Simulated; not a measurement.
# Au2Ru2O4, HSE06: a self-consistent calculation at fixed positions

Program: an electronic-structure code (development build), plane waves with its own PAW datasets. The cell is a known structure type with other elements put in, at an estimated volume. It was generated, and needn't be a real material.

## Input

Lengths are in Å, energies in eV and positions fractional. Keys for the starting density, mixing and convergence are left out.

```yaml
crystal:
  lattice:
    - [3.912474, 0.0, 0.0]
    - [1.956237, -5.259905, 0.0]
    - [0.0, 0.0, -4.852542]
  atoms:
    - { symbol: Au, position: [0.3, 0.4, 0.75] }
    - { symbol: Au, position: [0.7, 0.6, 0.25] }
    - { symbol: Ru, position: [0.0, 0.0, 0.75] }
    - { symbol: Ru, position: [0.0, 0.0, 0.25] }
    - { symbol: O, position: [0.106, 0.788, 0.0] }
    - { symbol: O, position: [0.894, 0.212, 0.5] }
    - { symbol: O, position: [0.894, 0.212, 0.0] }
    - { symbol: O, position: [0.106, 0.788, 0.5] }
kpoints:
  mp_grid: { grid: [4, 2, 3], shift: [0, 0, 0] }
magnetization:
  spin_polarized: false
scf:
  occupations: { method: fermi_dirac, width: 0.0515 }
hamiltonian:
  pseudopotentials: { kind: paw }
  xc: hse06
basis:
  ecutwfc: 420
```

## Result

The hybrid ran on the mesh above. Its free energy and density were then corrected to a 5×4×4 mesh, by adding the change that a PBE run showed between the two meshes.

- Free energy: -40309.7432 eV per cell, -5038.7179 eV per atom (its zero depends on the PAW datasets)
- Valence electrons: 94
- k-points at the start of the run: 12
- Spin: not polarised

Electrons near each atom are the smooth valence density's integral over a sphere (radii in Å: Au 1.40, Ru 1.40, O 0.95). The spheres may overlap, only waves up to 11 Å⁻¹ are summed, and the values aren't ionic charges.

| Atom | Electrons |
|---|---|
| Au 1 | 17.77 |
| Au 2 | 17.77 |
| Ru 3 | 19.13 |
| Ru 4 | 19.13 |
| O 5 | 6.27 |
| O 6 | 6.27 |
| O 7 | 6.27 |
| O 8 | 6.27 |

Long-wave Fourier components of the smooth valence density, as its integral over the cell times exp(-iG·r), in electrons:

| h k l | d, Å | Re | Im |
|---|---|---|---|
| 0 1 0 | 5.260 | 5.75 | 0.00 |
| 1 0 0 | 3.667 | 29.0 | 0.00 |
| 1 1 0 | 3.667 | 29.0 | 0.00 |
| 0 1 1 | 3.567 | 15.8 | 0.00 |
| 0 1 -1 | 3.567 | -15.8 | 0.00 |
| 1 0 1 | 2.926 | 22.0 | 0.00 |
| 1 0 -1 | 2.926 | -22.0 | 0.00 |
| 1 1 1 | 2.926 | -22.0 | 0.00 |
| 1 1 -1 | 2.926 | 22.0 | 0.00 |
| 0 2 0 | 2.630 | 9.29 | 0.00 |
| 1 2 0 | 2.611 | 26.7 | 0.00 |
| 1 -1 0 | 2.611 | 26.7 | 0.00 |
| 0 0 2 | 2.426 | -19.4 | 0.00 |
| 0 2 1 | 2.312 | -17.0 | 0.00 |

This state isn't known to be the ground state.
